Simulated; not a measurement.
# Hg4Br4S4Cu4, PBE: a self-consistent calculation at fixed positions

Program: an electronic-structure code (development build), plane waves with its own PAW datasets. The cell is a slab in vacuum. It was generated, and needn't be a real material.

## Input

Lengths are in Å, energies in eV and positions fractional. Keys for the starting density, mixing and convergence are left out.

```yaml
crystal:
  lattice:
    - [4.200006, 0.0, 0.0]
    - [-0.164179, 10.081822, 0.0]
    - [0.0, 0.0, 26.17915513]
  atoms:
    - { symbol: Hg, position: [0.452485, 0.240581, 0.44163577] }
    - { symbol: Hg, position: [0.457852, 0.765017, 0.6333192] }
    - { symbol: Br, position: [0.950381, 0.235697, 0.35398477] }
    - { symbol: Br, position: [0.952649, 0.755581, 0.37852909] }
    - { symbol: Hg, position: [0.492062, 0.503834, 0.53939049] }
    - { symbol: Hg, position: [0.507293, 0.003114, 0.53491231] }
    - { symbol: S, position: [0.491135, 0.504099, 0.44770546] }
    - { symbol: S, position: [0.412743, 0.517443, 0.62979997] }
    - { symbol: S, position: [0.489049, 0.993583, 0.62181171] }
    - { symbol: S, position: [0.497337, 0.012479, 0.45708963] }
    - { symbol: Br, position: [0.002399, 0.257312, 0.55257059] }
    - { symbol: Br, position: [0.961711, 0.744014, 0.52063262] }
    - { symbol: Cu, position: [0.965364, 0.552062, 0.42345222] }
    - { symbol: Cu, position: [0.965896, 0.405469, 0.63905004] }
    - { symbol: Cu, position: [0.988993, 0.06329, 0.64601523] }
    - { symbol: Cu, position: [0.991497, 0.898853, 0.43997232] }
kpoints:
  mp_grid: { grid: [4, 2, 1], shift: [0.0, 0.0, 0.0] }
magnetization:
  spin_polarized: false
scf:
  occupations: { method: fermi_dirac }
hamiltonian:
  pseudopotentials: { kind: paw }
  xc: pbe
basis:
  ecutwfc: 420
efield:
  axis: 3
  dipole_correction: true
  amplitude: -0.01
```

## Result

- Free energy: -96495.3991 eV per cell, -6030.9624 eV per atom (its zero depends on the PAW datasets)
- Energy extrapolated to zero smearing: -96495.3236 eV per cell
- Valence electrons: 208
- k-points at the start of the run: 6
- Spin: not polarised

Electrons near each atom are the smooth valence density's integral over a sphere (radii in Å: Hg 1.40, Br 1.40, S 1.32, Cu 1.40). The spheres may overlap, only waves up to 11 Å⁻¹ are summed, and the values aren't ionic charges.

| Atom | Electrons |
|---|---|
| Hg 1 | 18.51 |
| Hg 2 | 18.60 |
| Br 3 | 5.93 |
| Br 4 | 6.22 |
| Hg 5 | 18.60 |
| Hg 6 | 19.00 |
| S 7 | 5.41 |
| S 8 | 5.39 |
| S 9 | 5.58 |
| S 10 | 5.85 |
| Br 11 | 6.02 |
| Br 12 | 6.06 |
| Cu 13 | 18.60 |
| Cu 14 | 18.30 |
| Cu 15 | 18.31 |
| Cu 16 | 18.61 |

Long-wave Fourier components of the smooth valence density, as its integral over the cell times exp(-iG·r), in electrons:

| h k l | d, Å | Re | Im |
|---|---|---|---|
| 0 0 1 | 26.179 | -171 | 28.3 |
| 0 0 2 | 13.090 | 82.7 | -29.7 |
| 0 1 0 | 10.082 | 2.23 | -0.08 |
| 0 1 1 | 9.408 | -2.04 | 3.28 |
| 0 1 -1 | 9.408 | -0.86 | -4.91 |
| 0 0 3 | 8.726 | 2.50 | -0.46 |
| 0 1 2 | 7.987 | 0.78 | -2.98 |
| 0 1 -2 | 7.987 | 0.15 | 7.01 |
| 0 1 3 | 6.598 | -1.29 | 1.07 |
| 0 1 -3 | 6.598 | -2.41 | -2.90 |
| 0 0 4 | 6.545 | -42.2 | 40.7 |
| 0 1 4 | 5.489 | 5.44 | -0.04 |
| 0 1 -4 | 5.489 | 7.28 | -5.67 |
| 0 0 5 | 5.236 | 32.1 | -59.6 |

This state isn't known to be the ground state.
